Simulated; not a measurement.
# AsS4Na3, LC-ωPBE: a self-consistent calculation at fixed positions

Program: an electronic-structure code (development build), plane waves with its own PAW datasets. The cell is a known structure type with other elements put in, at an estimated volume. It was generated, and needn't be a real material.

## Input

Lengths are in Å, energies in eV and positions fractional. Keys for the starting density, mixing and convergence are left out.

```yaml
crystal:
  lattice:
    - [-3.628778, 3.628778, 3.628778]
    - [3.628778, -3.628778, 3.628778]
    - [3.628778, 3.628778, -3.628778]
  atoms:
    - { symbol: As, position: [0.0, 0.0, 0.0] }
    - { symbol: S, position: [0.3804, 0.3804, 0.3804] }
    - { symbol: S, position: [0.6196, 0.0, 0.0] }
    - { symbol: S, position: [0.0, 0.0, 0.6196] }
    - { symbol: S, position: [0.0, 0.6196, 0.0] }
    - { symbol: Na, position: [0.0, 0.5, 0.5] }
    - { symbol: Na, position: [0.5, 0.0, 0.5] }
    - { symbol: Na, position: [0.5, 0.5, 0.0] }
kpoints:
  mp_grid: { grid: [2, 2, 2], shift: [0, 0, 0] }
magnetization:
  spin_polarized: false
scf:
  occupations: { method: fermi_dirac, width: 0.0985 }
hamiltonian:
  pseudopotentials: { kind: paw }
  xc: lc_wpbe
basis:
  ecutwfc: 420
```

## Result

The hybrid ran on the mesh above. Its free energy and density were then corrected to a 4×4×4 mesh, by adding the change that a PBE run showed between the two meshes.

- Free energy: -12938.7143 eV per cell, -1617.3393 eV per atom (its zero depends on the PAW datasets)
- Valence electrons: 66
- k-points at the start of the run: 3
- Spin: not polarised

Electrons near each atom are the smooth valence density's integral over a sphere (radii in Å: As 1.40, S 1.32, Na 1.40). The spheres may overlap, only waves up to 11 Å⁻¹ are summed, and the values aren't ionic charges.

| Atom | Electrons |
|---|---|
| As 1 | 13.89 |
| S 2 | 5.21 |
| S 3 | 5.21 |
| S 4 | 5.21 |
| S 5 | 5.21 |
| Na 6 | 8.18 |
| Na 7 | 8.18 |
| Na 8 | 8.18 |

Long-wave Fourier components of the smooth valence density, as the integral over the cell of the density times exp(-iG·r), in electrons:

| h k l | d, Å | Re | Im |
|---|---|---|---|
| 1 0 0 | 5.132 | 7.23 | 0.00 |
| 0 0 1 | 5.132 | 7.23 | 0.00 |
| 0 1 0 | 5.132 | 7.23 | 0.00 |
| 0 1 -1 | 5.132 | 7.23 | 0.00 |
| 1 0 -1 | 5.132 | 7.23 | 0.00 |
| 1 -1 0 | 5.132 | 7.23 | 0.00 |
| 1 1 -1 | 3.629 | 22.2 | 0.00 |
| 1 -1 1 | 3.629 | 22.2 | 0.00 |
| 1 -1 -1 | 3.629 | 22.2 | 0.00 |
| 1 1 0 | 2.963 | 2.13 | 6.29 |
| 0 1 1 | 2.963 | 2.13 | 6.29 |
| 0 1 -2 | 2.963 | 2.13 | 6.29 |
| 0 2 -1 | 2.963 | 2.13 | -6.29 |
| 1 0 1 | 2.963 | 2.13 | 6.29 |

This state isn't known to be the ground state.
